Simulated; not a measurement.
# BrTbBi2O4, PBE: a self-consistent calculation at fixed positions

Program: an electronic-structure code (development build), plane waves with its own PAW datasets. The cell is a known structure type with other elements put in, then strained and with its atoms displaced. It was generated, and needn't be a real material.

## Input

Lengths are in Å, energies in eV and positions fractional. Keys for the starting density, mixing and convergence are left out.

```yaml
crystal:
  lattice:
    - [3.752867, 0.02098, -0.00686]
    - [0.02098, 3.829115, 0.013786]
    - [-0.016136, 0.032431, 8.910256]
  atoms:
    - { symbol: Br, position: [0.038688, 0.027246, 0.499532] }
    - { symbol: Tb, position: [0.985792, 0.028441, 0.022298] }
    - { symbol: Bi, position: [0.529616, 0.521132, 0.735461] }
    - { symbol: Bi, position: [0.469239, 0.406851, 0.299822] }
    - { symbol: O, position: [0.497141, 0.000694, 0.842953] }
    - { symbol: O, position: [0.978924, 0.482016, 0.849586] }
    - { symbol: O, position: [0.515524, 0.977572, 0.174771] }
    - { symbol: O, position: [0.032474, 0.500478, 0.153576] }
kpoints:
  mp_grid: { grid: [5, 5, 2], shift: [0.0, 0.5, 0.0] }
magnetization:
  spin_polarized: false
scf:
  occupations: { method: fermi_dirac }
  lower_state_search: "off"
hamiltonian:
  pseudopotentials: { kind: paw }
  xc: pbe
basis:
  ecutwfc: 420
```

## Result

- Free energy: -39787.8923 eV per cell, -4973.4865 eV per atom (its zero depends on the PAW datasets)
- Energy extrapolated to zero smearing: -39787.5375 eV per cell
- Valence electrons: 80
- k-points at the start of the run: 26
- Spin: not polarised

Electrons near each atom are the smooth valence density's integral over a sphere (radii in Å: Br 1.40, Tb 1.40, Bi 1.40, O 0.95). The spheres may overlap, only waves up to 11 Å⁻¹ are summed, and the values aren't ionic charges.

| Atom | Electrons |
|---|---|
| Br 1 | 6.16 |
| Tb 2 | 17.02 |
| Bi 3 | 13.06 |
| Bi 4 | 12.94 |
| O 5 | 5.73 |
| O 6 | 5.77 |
| O 7 | 5.77 |
| O 8 | 5.73 |

Long-wave Fourier components of the smooth valence density, as its integral over the cell times exp(-iG·r), in electrons:

| h k l | d, Å | Re | Im |
|---|---|---|---|
| 0 0 1 | 8.910 | 18.3 | -2.25 |
| 0 0 2 | 4.455 | -9.18 | 0.94 |
| 0 1 0 | 3.829 | -0.25 | -7.03 |
| 1 0 0 | 3.753 | -1.55 | 0.20 |
| 0 1 1 | 3.527 | 6.46 | -3.93 |
| 0 1 -1 | 3.509 | 16.7 | 3.46 |
| 1 0 -1 | 3.463 | 17.4 | 4.33 |
| 1 0 1 | 3.454 | 9.60 | 0.40 |
| 0 0 3 | 2.970 | -1.38 | -5.94 |
| 0 1 2 | 2.914 | 27.7 | -5.11 |
| 0 1 -2 | 2.893 | 21.4 | 4.60 |
| 1 0 -2 | 2.875 | 27.6 | 6.41 |
| 1 0 2 | 2.865 | 28.2 | -6.32 |
| 1 1 0 | 2.695 | 7.74 | 0.40 |

This state isn't known to be the ground state.
